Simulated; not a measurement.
# Bi2O4HoCl, PBE: a self-consistent calculation at fixed positions

Program: an electronic-structure code (development build), plane waves with its own PAW datasets. The cell is a crystal's, with a point defect. It was generated, and needn't be a real material.

## Input

Lengths are in Å, energies in eV and positions fractional. Keys for the starting density, mixing and convergence are left out.

```yaml
crystal:
  lattice:
    - [3.824995, -0.002022, 0.001273]
    - [-0.002022, 3.826556, -0.004226]
    - [0.00301, -0.009994, 9.047481]
  atoms:
    - { symbol: Bi, position: [0.540755, 0.482862, 0.713318] }
    - { symbol: Bi, position: [0.496908, 0.507355, 0.293712] }
    - { symbol: O, position: [0.464009, 0.996955, 0.860316] }
    - { symbol: O, position: [0.98035, 0.482723, 0.854903] }
    - { symbol: O, position: [0.508564, 0.992, 0.145701] }
    - { symbol: O, position: [0.036509, 0.515382, 0.149855] }
    - { symbol: Ho, position: [0.013165, 0.031127, 0.02136] }
    - { symbol: Cl, position: [0.003501, 0.983962, 0.528241] }
kpoints:
  mp_grid: { grid: [5, 5, 2], shift: [0.0, 0.0, 0.0] }
magnetization:
  spin_polarized: false
scf:
  occupations: { method: fermi_dirac }
  lower_state_search: "off"
hamiltonian:
  pseudopotentials: { kind: paw }
  xc: pbe
basis:
  ecutwfc: 420
```

## Result

- Free energy: -39463.0049 eV per cell, -4932.8756 eV per atom (its zero depends on the PAW datasets)
- Energy extrapolated to zero smearing: -39462.6783 eV per cell
- Valence electrons: 82
- k-points at the start of the run: 26
- Spin: not polarised

Electrons near each atom are the smooth valence density's integral over a sphere (radii in Å: Bi 1.40, O 0.95, Ho 1.40, Cl 1.28). The spheres may overlap, only waves up to 11 Å⁻¹ are summed, and the values aren't ionic charges.

| Atom | Electrons |
|---|---|
| Bi 1 | 12.70 |
| Bi 2 | 12.66 |
| O 3 | 5.61 |
| O 4 | 5.65 |
| O 5 | 5.68 |
| O 6 | 5.70 |
| Ho 7 | 19.15 |
| Cl 8 | 6.20 |

Long-wave Fourier components of the smooth valence density, as the integral over the cell of the density times exp(-iG·r), in electrons:

| h k l | d, Å | Re | Im |
|---|---|---|---|
| 0 0 1 | 9.047 | 20.7 | -1.49 |
| 0 0 2 | 4.524 | -3.14 | -5.22 |
| 0 1 0 | 3.826 | 0.71 | -2.86 |
| 1 0 0 | 3.825 | 1.14 | -0.53 |
| 0 1 -1 | 3.527 | 13.4 | -1.71 |
| 1 0 1 | 3.524 | 12.1 | -3.32 |
| 1 0 -1 | 3.522 | 17.7 | -1.56 |
| 0 1 1 | 3.522 | 17.0 | -4.33 |
| 0 0 3 | 3.016 | 3.58 | -3.38 |
| 0 1 -2 | 2.925 | 29.6 | 3.39 |
| 1 0 2 | 2.922 | 28.8 | -7.58 |
| 1 0 -2 | 2.920 | 28.2 | 2.79 |
| 0 1 2 | 2.918 | 29.3 | -7.02 |
| 1 -1 0 | 2.707 | 12.4 | -0.91 |

This state isn't known to be the ground state. Spin polarisation was switched off, and a magnetic state may lie much lower.
